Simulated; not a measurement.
# O8Mo2Hg2, r2SCAN: a self-consistent calculation at fixed positions

Program: an electronic-structure code (development build), plane waves with its own PAW datasets. The cell is a known structure type with other elements put in, then strained and with its atoms displaced. It was generated, and needn't be a real material.

## Input

Lengths are in Å, energies in eV and positions fractional. Keys for the starting density, mixing and convergence are left out.

```yaml
crystal:
  lattice:
    - [5.084938, 0.019973, 0.09696]
    - [-0.212457, 5.223825, 0.015843]
    - [-0.867662, 0.089875, 6.144384]
  atoms:
    - { symbol: O, position: [0.782838, 0.586196, 0.399761] }
    - { symbol: O, position: [0.213166, 0.405185, 0.608309] }
    - { symbol: Mo, position: [0.022678, 0.277182, 0.33421] }
    - { symbol: Mo, position: [0.925935, 0.730347, 0.66376] }
    - { symbol: O, position: [0.261551, 0.944112, 0.419107] }
    - { symbol: O, position: [0.752564, 0.040789, 0.602152] }
    - { symbol: Hg, position: [0.489385, 0.225578, 0.828093] }
    - { symbol: Hg, position: [0.503515, 0.727325, 0.161161] }
    - { symbol: O, position: [0.254715, 0.413762, 0.132759] }
    - { symbol: O, position: [0.720198, 0.572004, 0.844415] }
    - { symbol: O, position: [0.70927, 0.104356, 0.102171] }
    - { symbol: O, position: [0.288028, 0.88674, 0.869708] }
kpoints:
  mp_grid: { grid: [4, 4, 3], shift: [0.5, 0.0, 0.0] }
magnetization:
  spin_polarized: false
scf:
  occupations: { method: fermi_dirac }
  lower_state_search: "off"
hamiltonian:
  pseudopotentials: { kind: paw }
  xc: r2scan
basis:
  ecutwfc: 500
```

## Result

- Free energy: -42130.4142 eV per cell, -3510.8678 eV per atom (its zero depends on the PAW datasets)
- Energy extrapolated to zero smearing: -42130.3884 eV per cell
- Valence electrons: 116
- k-points at the start of the run: 24
- Spin: not polarised

Electrons near each atom are the smooth valence density's integral over a sphere (radii in Å: O 0.95, Mo 1.40, Hg 1.40). The spheres may overlap, only waves up to 11 Å⁻¹ are summed, and the values aren't ionic charges.

| Atom | Electrons |
|---|---|
| O 1 | 5.79 |
| O 2 | 5.68 |
| Mo 3 | 12.50 |
| Mo 4 | 13.14 |
| O 5 | 5.47 |
| O 6 | 5.62 |
| Hg 7 | 18.89 |
| Hg 8 | 18.73 |
| O 9 | 5.65 |
| O 10 | 5.73 |
| O 11 | 5.62 |
| O 12 | 5.62 |

Long-wave Fourier components of the smooth valence density, as its integral over the cell times exp(-iG·r), in electrons:

| h k l | d, Å | Re | Im |
|---|---|---|---|
| 0 0 1 | 6.159 | 2.63 | 2.58 |
| 0 1 0 | 5.224 | -2.70 | 0.17 |
| 1 0 0 | 5.046 | -14.7 | 2.29 |
| 1 0 -1 | 4.156 | -23.9 | 0.14 |
| 0 1 1 | 4.021 | 6.94 | 4.14 |
| 0 1 -1 | 3.947 | -6.01 | -4.93 |
| 1 -1 0 | 3.693 | 1.71 | 0.99 |
| 1 0 1 | 3.692 | -30.9 | -3.18 |
| 1 1 0 | 3.569 | -12.7 | -1.91 |
| 1 -1 -1 | 3.319 | -39.1 | 1.88 |
| 1 1 -1 | 3.189 | 37.6 | 5.48 |
| 0 0 2 | 3.080 | -15.1 | -1.73 |
| 1 -1 1 | 3.034 | 30.8 | 1.66 |
| 1 1 1 | 2.996 | -22.6 | -3.37 |

This state isn't known to be the ground state.
